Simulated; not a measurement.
# SrB, PBE: a self-consistent calculation at fixed positions

Program: an electronic-structure code (development build), plane waves with its own PAW datasets. The cell is a known structure type with other elements put in, then strained and with its atoms displaced. It was generated, and needn't be a real material.

## Input

Lengths are in Å, energies in eV and positions fractional. Keys for the starting density, mixing and convergence are left out.

```yaml
crystal:
  lattice:
    - [-0.003955, 2.690464, 2.702237]
    - [2.586746, -0.009391, 2.707672]
    - [2.598702, 2.707856, -0.021347]
  atoms:
    - { symbol: Sr, position: [0.51885, 0.491806, 0.502917] }
    - { symbol: B, position: [0.974028, 0.991763, 0.005993] }
kpoints:
  mp_grid: { grid: [6, 6, 6], shift: [0.0, 0.0, 0.0] }
magnetization:
  spin_polarized: false
scf:
  occupations: { method: gaussian, width: 0.0183 }
  lower_state_search: "off"
hamiltonian:
  pseudopotentials: { kind: paw }
  xc: pbe
basis:
  ecutwfc: 420
```

## Result

- Free energy: -3696.9157 eV per cell, -1848.4578 eV per atom (its zero depends on the PAW datasets)
- Energy extrapolated to zero smearing: -3696.9152 eV per cell
- Valence electrons: 13
- k-points at the start of the run: 112
- Spin: not polarised

Electrons near each atom are the smooth valence density's integral over a sphere (radii in Å: Sr 1.40, B 1.15). The spheres may overlap, only waves up to 11 Å⁻¹ are summed, and the values aren't ionic charges.

| Atom | Electrons |
|---|---|
| Sr 1 | 8.31 |
| B 2 | 2.46 |

Long-wave Fourier components of the smooth valence density, as its integral over the cell times exp(-iG·r), in electrons:

| h k l | d, Å | Re | Im |
|---|---|---|---|
| 0 0 1 | 3.102 | -3.41 | 0.03 |
| 0 1 0 | 3.083 | -3.38 | -0.17 |
| 1 0 0 | 3.076 | -3.37 | 0.81 |
| 1 1 1 | 3.070 | -3.38 | 0.67 |
| 1 1 0 | 2.716 | 5.15 | 0.00 |
| 1 0 1 | 2.704 | 5.11 | -0.39 |
| 0 1 1 | 2.595 | 4.89 | 0.14 |
| 0 1 -1 | 1.925 | 2.41 | 0.17 |
| 2 1 1 | 1.907 | 2.30 | -0.29 |
| 1 0 -1 | 1.882 | 2.26 | -0.12 |
| 1 1 2 | 1.875 | 2.24 | -0.15 |
| 1 2 1 | 1.870 | 2.23 | 0.01 |
| 1 -1 0 | 1.869 | 2.21 | -0.28 |
| 1 1 -1 | 1.637 | -1.11 | 0.10 |

This state isn't known to be the ground state.
